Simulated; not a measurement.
# Rb2NaVCl6, a composed functional: a self-consistent calculation at fixed positions

Program: an electronic-structure code (development build), plane waves with its own PAW datasets. The cell is a known structure type with other elements put in, then strained and with its atoms displaced. It was generated, and needn't be a real material.

## Input

Lengths are in Å, energies in eV and positions fractional. Keys for the starting density, mixing and convergence are left out.

```yaml
crystal:
  lattice:
    - [0.197434, 5.274995, 5.098651]
    - [5.18576, 0.281839, 5.014246]
    - [5.412397, 5.417226, 0.055202]
  atoms:
    - { symbol: Rb, position: [0.239234, 0.282867, 0.224021] }
    - { symbol: Rb, position: [0.742715, 0.750842, 0.765286] }
    - { symbol: Na, position: [0.530214, 0.539031, 0.471592] }
    - { symbol: V, position: [0.025147, 0.989815, 0.97569] }
    - { symbol: Cl, position: [0.227829, 0.809272, 0.71965] }
    - { symbol: Cl, position: [0.742831, 0.209832, 0.793093] }
    - { symbol: Cl, position: [0.792648, 0.215688, 0.214152] }
    - { symbol: Cl, position: [0.226092, 0.799735, 0.242972] }
    - { symbol: Cl, position: [0.766941, 0.727299, 0.274141] }
    - { symbol: Cl, position: [0.256232, 0.244935, 0.746505] }
kpoints:
  mp_grid: { grid: [3, 3, 3], shift: [0.0, 0.0, 0.0] }
magnetization:
  spin_polarized: false
scf:
  occupations: { method: fermi_dirac }
  lower_state_search: "off"
hamiltonian:
  pseudopotentials: { kind: paw }
  xc: { exchange: pbe, correlation: none }
basis:
  ecutwfc: 420
```

## Result

- Free energy: -17179.1301 eV per cell, -1717.9130 eV per atom (its zero depends on the PAW datasets)
- Energy extrapolated to zero smearing: -17178.9475 eV per cell
- Valence electrons: 82
- k-points at the start of the run: 14
- Spin: not polarised

Electrons near each atom are the smooth valence density's integral over a sphere (radii in Å: Rb 1.40, Na 1.40, V 1.40, Cl 1.28). The spheres may overlap, only waves up to 11 Å⁻¹ are summed, and the values aren't ionic charges.

| Atom | Electrons |
|---|---|
| Rb 1 | 7.42 |
| Rb 2 | 7.42 |
| Na 3 | 8.55 |
| V 4 | 11.91 |
| Cl 5 | 6.25 |
| Cl 6 | 6.22 |
| Cl 7 | 6.22 |
| Cl 8 | 6.21 |
| Cl 9 | 6.28 |
| Cl 10 | 6.21 |

Long-wave Fourier components of the smooth valence density, as its integral over the cell times exp(-iG·r), in electrons:

| h k l | d, Å | Re | Im |
|---|---|---|---|
| 1 1 1 | 6.136 | 4.07 | 2.75 |
| 0 0 1 | 6.048 | 6.02 | 0.15 |
| 1 0 0 | 5.842 | 6.66 | -0.29 |
| 0 1 0 | 5.712 | 7.90 | 2.33 |
| 1 0 1 | 5.191 | 16.5 | -1.08 |
| 0 1 1 | 5.187 | 16.9 | -0.01 |
| 1 1 0 | 5.027 | 15.3 | -4.66 |
| 1 1 2 | 3.829 | 18.0 | -0.45 |
| 2 1 1 | 3.662 | 16.9 | -2.94 |
| 1 0 -1 | 3.623 | 16.9 | -0.96 |
| 1 2 1 | 3.597 | 16.6 | -4.41 |
| 0 1 -1 | 3.562 | 16.8 | -9.47 |
| 1 -1 0 | 3.528 | 18.4 | -2.51 |
| 2 1 2 | 3.216 | 3.44 | 2.12 |

This state isn't known to be the ground state.
